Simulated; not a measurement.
# Pr4Bi2, PBE: a self-consistent calculation at fixed positions

Program: an electronic-structure code (development build), plane waves with its own PAW datasets. The cell is a known structure type with other elements put in, at an estimated volume. It was generated, and needn't be a real material.

## Input

Lengths are in Å, energies in eV and positions fractional. Keys for the starting density, mixing and convergence are left out.

```yaml
crystal:
  lattice:
    - [2.81652458, 4.8783632, 0.0]
    - [-2.81652458, 4.8783632, 0.0]
    - [0.0, 0.0, 6.95559017]
  atoms:
    - { symbol: Pr, position: [0.0, 0.0, 0.0], spin: 2, spin_axis: [0.22361, 0.3873, 0.89443] }
    - { symbol: Pr, position: [0.0, 0.0, 0.5], spin: 2, spin_axis: [0.22361, 0.3873, -0.89443] }
    - { symbol: Bi, position: [0.3333, 0.3334, 0.25] }
    - { symbol: Bi, position: [0.6666, 0.6667, 0.75] }
    - { symbol: Pr, position: [0.3333, 0.3334, 0.75], spin: 2, spin_axis: [0.22361, 0.3873, 0.89443] }
    - { symbol: Pr, position: [0.6666, 0.6667, 0.25], spin: 2, spin_axis: [0.22361, 0.3873, -0.89443] }
kpoints:
  mp_grid: { grid: [4, 4, 3], shift: [0.0, 0.0, 0.0] }
magnetization:
  noncollinear: true
  spin_orbit: false
scf:
  occupations: { method: fermi_dirac }
hamiltonian:
  pseudopotentials: { kind: paw }
  xc: pbe
basis:
  ecutwfc: 420
```

## Result

- Free energy: -52535.4054 eV per cell, -8755.9009 eV per atom (its zero depends on the PAW datasets)
- Energy extrapolated to zero smearing: -52535.0533 eV per cell
- Valence electrons: 82
- k-points at the start of the run: 17
- Spin: spinor wavefunctions
- Total spin moment of the cell: about (6.5, 11.2, 0.0) μB

Electrons near each atom are the smooth valence density's integral over a sphere (radii in Å: Pr 1.40, Bi 1.40). The spheres may overlap, only waves up to 11 Å⁻¹ are summed, and the values aren't ionic charges. The spin moments are the program's own, under a smooth weight round each atom that overlaps its neighbours', so an atom can show some of a neighbour's spin and they needn't add up to the total.

| Atom | Electrons | Spin moment (x, y, z), μB |
|---|---|---|
| Pr 1 | 10.52 | 1.20, 2.08, 0.00 |
| Pr 2 | 10.52 | 1.20, 2.08, 0.00 |
| Bi 3 | 12.97 | -0.01, -0.02, 0.00 |
| Bi 4 | 12.97 | -0.01, -0.02, 0.00 |
| Pr 5 | 10.51 | 1.14, 1.97, 0.00 |
| Pr 6 | 10.51 | 1.14, 1.97, 0.00 |

Long-wave Fourier components of the smooth valence density, as its integral over the cell times exp(-iG·r), in electrons:

| h k l | d, Å | Re | Im |
|---|---|---|---|
| 0 1 0 | 4.878 | -2.39 | 0.00 |
| 1 0 0 | 4.878 | -2.39 | 0.00 |
| 1 1 0 | 4.878 | -2.40 | 0.00 |
| 0 1 1 | 3.994 | -4.21 | 0.01 |
| 0 1 -1 | 3.994 | 4.22 | -0.01 |
| 1 0 1 | 3.994 | -4.22 | -0.01 |
| 1 0 -1 | 3.994 | 4.21 | 0.01 |
| 1 1 1 | 3.994 | 4.23 | 0.00 |
| 1 1 -1 | 3.994 | -4.23 | 0.00 |
| 0 0 2 | 3.478 | -18.5 | 0.00 |
| 0 1 2 | 2.832 | 22.9 | 0.00 |
| 0 1 -2 | 2.832 | 22.9 | 0.00 |
| 1 0 2 | 2.832 | 22.9 | 0.00 |
| 1 0 -2 | 2.832 | 22.9 | 0.00 |

This state isn't known to be the ground state. An open f shell has many self-consistent states, and a run often ends in a higher one.
